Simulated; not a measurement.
# N4C4Na4S4, r2SCAN: a self-consistent calculation at fixed positions

Program: an electronic-structure code (development build), plane waves with its own PAW datasets. The cell is strained, with displaced atoms. It was generated, and needn't be a real material.

## Input

Lengths are in Å, energies in eV and positions fractional. Keys for the starting density, mixing and convergence are left out.

```yaml
crystal:
  lattice:
    - [3.939129, 0.005067, 0.00493]
    - [0.007033, 5.450483, -0.019756]
    - [0.016222, -0.046827, 12.84854]
  atoms:
    - { symbol: "N", position: [0.256744, 0.706334, 0.060075] }
    - { symbol: "N", position: [0.264094, 0.775495, 0.556461] }
    - { symbol: "N", position: [0.75372, 0.307249, 0.934199] }
    - { symbol: "N", position: [0.761158, 0.199582, 0.437333] }
    - { symbol: C, position: [0.245104, 0.87945, 0.110852] }
    - { symbol: C, position: [0.267587, 0.614927, 0.614153] }
    - { symbol: C, position: [0.734001, 0.098672, 0.877447] }
    - { symbol: C, position: [0.749715, 0.390872, 0.382669] }
    - { symbol: Na, position: [0.251855, 0.934867, 0.392812] }
    - { symbol: Na, position: [0.22111, 0.553756, 0.902962] }
    - { symbol: Na, position: [0.753071, 0.045382, 0.605842] }
    - { symbol: Na, position: [0.745147, 0.452777, 0.107812] }
    - { symbol: S, position: [0.235032, 0.116726, 0.188059] }
    - { symbol: S, position: [0.261774, 0.36562, 0.691156] }
    - { symbol: S, position: [0.75356, 0.873392, 0.819984] }
    - { symbol: S, position: [0.753974, 0.608475, 0.320978] }
kpoints:
  mp_grid: { grid: [5, 4, 2], shift: [0.0, 0.5, 0.0] }
magnetization:
  spin_polarized: false
scf:
  occupations: { method: fermi_dirac }
  lower_state_search: "off"
hamiltonian:
  pseudopotentials: { kind: paw }
  xc: r2scan
basis:
  ecutwfc: 500
```

## Result

- Free energy: -12127.2882 eV per cell, -757.9555 eV per atom (its zero depends on the PAW datasets)
- Energy extrapolated to zero smearing: -12127.2882 eV per cell
- Valence electrons: 96
- k-points at the start of the run: 20
- Spin: not polarised

Electrons near each atom are the smooth valence density's integral over a sphere (radii in Å: N 1.02, C 1.06, Na 1.40, S 1.32). The spheres may overlap, only waves up to 11 Å⁻¹ are summed, and the values aren't ionic charges.

| Atom | Electrons |
|---|---|
| N 1 | 5.45 |
| N 2 | 5.41 |
| N 3 | 5.00 |
| N 4 | 5.17 |
| C 5 | 4.98 |
| C 6 | 4.85 |
| C 7 | 4.67 |
| C 8 | 4.93 |
| Na 9 | 8.37 |
| Na 10 | 8.45 |
| Na 11 | 8.32 |
| Na 12 | 8.32 |
| S 13 | 5.73 |
| S 14 | 5.60 |
| S 15 | 6.13 |
| S 16 | 6.15 |

Long-wave Fourier components of the smooth valence density, as the integral over the cell of the density times exp(-iG·r), in electrons:

| h k l | d, Å | Re | Im |
|---|---|---|---|
| 0 0 1 | 12.848 | 0.23 | -0.33 |
| 0 0 2 | 6.424 | 9.71 | 1.22 |
| 0 1 0 | 5.450 | -0.84 | 1.34 |
| 0 1 -1 | 5.031 | -16.0 | -0.49 |
| 0 1 1 | 5.005 | -15.0 | 0.59 |
| 0 0 3 | 4.283 | 0.46 | 0.03 |
| 0 1 -2 | 4.171 | -2.15 | 2.30 |
| 0 1 2 | 4.141 | -0.16 | 2.09 |
| 1 0 0 | 3.939 | 0.74 | 0.22 |
| 1 0 1 | 3.769 | 0.63 | -0.57 |
| 1 0 -1 | 3.763 | 1.70 | -0.37 |
| 0 1 -3 | 3.380 | -4.50 | 0.55 |
| 1 0 2 | 3.362 | -2.29 | 0.67 |
| 0 1 3 | 3.356 | -4.24 | 0.15 |

This state isn't known to be the ground state.
